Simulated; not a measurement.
# Cu4Sc4O8, PBE +U: a self-consistent calculation at fixed positions

Program: an electronic-structure code (development build), plane waves with its own PAW datasets. The cell matches entry 4000161 of the Crystallography Open Database, at 1.015 times its volume per atom.

## Input

Lengths are in Å, energies in eV and positions fractional. Keys for the starting density, mixing and convergence are left out.

```yaml
crystal:
  lattice:
    - [3.23283232, 0.0, 0.0]
    - [-3.23283232, 5.59942274, 0.0]
    - [0.0, 0.0, 11.4600605]
  atoms:
    - { symbol: Cu, position: [0.3333, 0.33335, 0.25] }
    - { symbol: Cu, position: [0.3333, 0.83335, 0.25] }
    - { symbol: Cu, position: [0.6666, 0.16665, 0.75] }
    - { symbol: Cu, position: [0.6666, 0.66665, 0.75] }
    - { symbol: Sc, position: [0.0, 0.0, 0.0] }
    - { symbol: Sc, position: [0.0, 0.5, 0.0] }
    - { symbol: Sc, position: [0.0, 0.0, 0.5] }
    - { symbol: Sc, position: [0.0, 0.5, 0.5] }
    - { symbol: O, position: [0.3333, 0.33335, 0.0895] }
    - { symbol: O, position: [0.3333, 0.83335, 0.0895] }
    - { symbol: O, position: [0.6666, 0.16665, 0.5895] }
    - { symbol: O, position: [0.6666, 0.66665, 0.5895] }
    - { symbol: O, position: [0.3333, 0.33335, 0.4105] }
    - { symbol: O, position: [0.3333, 0.83335, 0.4105] }
    - { symbol: O, position: [0.6667, 0.1667, 0.9105] }
    - { symbol: O, position: [0.6667, 0.6667, 0.9105] }
kpoints:
  mp_grid: { grid: [6, 3, 2], shift: [0.0, 0.0, 0.0] }
magnetization:
  spin_polarized: true
scf:
  occupations: { method: cold, width: 0.0549 }
hamiltonian:
  pseudopotentials: { kind: paw }
  xc: pbe
  hubbard:
    projectors: all-electron-ortho-atomic
    sites: [{ species: Cu, l: d, u_eff: 5.05 }]
basis:
  ecutwfc: 420
```

## Result

- Free energy: -39598.8826 eV per cell, -2474.9302 eV per atom (its zero depends on the PAW datasets)
- Energy extrapolated to zero smearing: -39598.8826 eV per cell
- Valence electrons: 168
- k-points at the start of the run: 20
- Spin: collinear, with every site's spin moment under 0.01 μB

Electrons near each atom are the smooth valence density's integral over a sphere (radii in Å: Cu 1.40, Sc 1.40, O 0.95). The spheres may overlap, only waves up to 11 Å⁻¹ are summed, and the values aren't ionic charges.

| Atom | Electrons |
|---|---|
| Cu 1 | 18.99 |
| Cu 2 | 18.99 |
| Cu 3 | 18.99 |
| Cu 4 | 18.99 |
| Sc 5 | 9.92 |
| Sc 6 | 9.92 |
| Sc 7 | 9.92 |
| Sc 8 | 9.92 |
| O 9 | 5.76 |
| O 10 | 5.76 |
| O 11 | 5.76 |
| O 12 | 5.76 |
| O 13 | 5.76 |
| O 14 | 5.76 |
| O 15 | 5.76 |
| O 16 | 5.76 |

Long-wave Fourier components of the smooth valence density, as its integral over the cell times exp(-iG·r), in electrons:

| h k l | d, Å | Re | Im |
|---|---|---|---|
| 0 0 2 | 5.730 | -14.3 | 0.00 |
| 0 0 4 | 2.865 | 59.7 | 0.00 |
| 1 0 0 | 2.800 | -21.8 | -0.01 |
| 1 -2 0 | 2.800 | -21.8 | -0.01 |
| 0 2 0 | 2.800 | -21.8 | 0.00 |
| 1 0 1 | 2.720 | -63.6 | -0.02 |
| 1 0 -1 | 2.720 | 63.6 | 0.02 |
| 1 -2 1 | 2.720 | 63.6 | 0.02 |
| 1 -2 -1 | 2.720 | -63.6 | -0.02 |
| 0 2 1 | 2.720 | 63.6 | 0.00 |
| 0 2 -1 | 2.720 | -63.7 | 0.00 |
| 1 0 2 | 2.515 | 41.2 | 0.01 |
| 1 0 -2 | 2.515 | 41.3 | 0.00 |
| 1 -2 2 | 2.515 | 41.2 | 0.01 |

This state isn't known to be the ground state.
